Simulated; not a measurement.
# Mn2Ba2Ge2, r2SCANh: a self-consistent calculation at fixed positions

Program: an electronic-structure code (development build), plane waves with its own PAW datasets. The cell is strained, with displaced atoms. It was generated, and needn't be a real material.

## Input

Lengths are in Å, energies in eV and positions fractional. Keys for the starting density, mixing and convergence are left out.

```yaml
crystal:
  lattice:
    - [4.585778, -0.049139, 0.04003]
    - [-0.049139, 4.470515, 0.065955]
    - [0.070452, 0.116082, 7.815098]
  atoms:
    - { symbol: Mn, position: [0.00414, 0.010554, 0.994976], spin: 4.5 }
    - { symbol: Mn, position: [0.503364, 0.51398, 0.995335], spin: -4.5 }
    - { symbol: Ba, position: [0.49214, 0.000499, 0.667657], spin: 0.0 }
    - { symbol: Ba, position: [0.989406, 0.494659, 0.326529], spin: 0.0 }
    - { symbol: Ge, position: [0.499867, 0.003409, 0.188422], spin: 0.0 }
    - { symbol: Ge, position: [0.995495, 0.497271, 0.810683], spin: 0.0 }
kpoints:
  mp_grid: { grid: [2, 2, 1], shift: [0, 0, 0] }
magnetization:
  spin_polarized: true
scf:
  occupations: { method: fermi_dirac }
hamiltonian:
  pseudopotentials: { kind: paw }
  xc: r2scanh
basis:
  ecutwfc: 500
```

## Result

The hybrid ran on the mesh above. Its free energy and density were then corrected to a 4×4×3 mesh, by adding the change that an r2SCAN run showed between the two meshes.

- Free energy: -28344.2088 eV per cell, -4724.0348 eV per atom (its zero depends on the PAW datasets)
- Valence electrons: 78
- k-points at the start of the run: 4
- Spin: collinear
- Total spin moment of the cell: about 0.1 μB

Electrons near each atom are the smooth valence density's integral over a sphere (radii in Å: Mn 1.40, Ba 1.40, Ge 1.40). The spheres may overlap, only waves up to 11 Å⁻¹ are summed, and the values aren't ionic charges. The spin moments are the program's own, from other spheres that don't overlap.

| Atom | Electrons | Spin moment, μB |
|---|---|---|
| Mn 1 | 14.02 | 4.14 |
| Mn 2 | 14.02 | -4.20 |
| Ba 3 | 7.38 | -0.01 |
| Ba 4 | 7.38 | 0.02 |
| Ge 5 | 13.04 | 0.03 |
| Ge 6 | 13.07 | -0.03 |

Long-wave Fourier components of the smooth valence density, as its integral over the cell times exp(-iG·r), in electrons:

| h k l | d, Å | Re | Im |
|---|---|---|---|
| 0 0 1 | 7.812 | 30.2 | 0.73 |
| 1 0 0 | 4.584 | -0.01 | 0.36 |
| 0 1 0 | 4.468 | 0.03 | -0.39 |
| 1 0 1 | 3.986 | 0.34 | 11.9 |
| 0 1 1 | 3.929 | -0.27 | -11.7 |
| 1 0 -1 | 3.923 | -0.12 | -11.9 |
| 0 0 2 | 3.906 | 1.70 | 1.14 |
| 0 1 -1 | 3.829 | 0.10 | 12.1 |
| 1 -1 0 | 3.236 | -6.64 | 0.48 |
| 1 1 0 | 3.165 | -6.40 | -2.93 |
| 1 0 2 | 3.000 | -0.81 | 18.9 |
| 1 -1 -1 | 2.999 | 16.8 | 0.46 |
| 0 1 2 | 2.985 | 0.35 | -18.5 |
| 1 -1 1 | 2.980 | 16.5 | 1.79 |

This state isn't known to be the ground state.
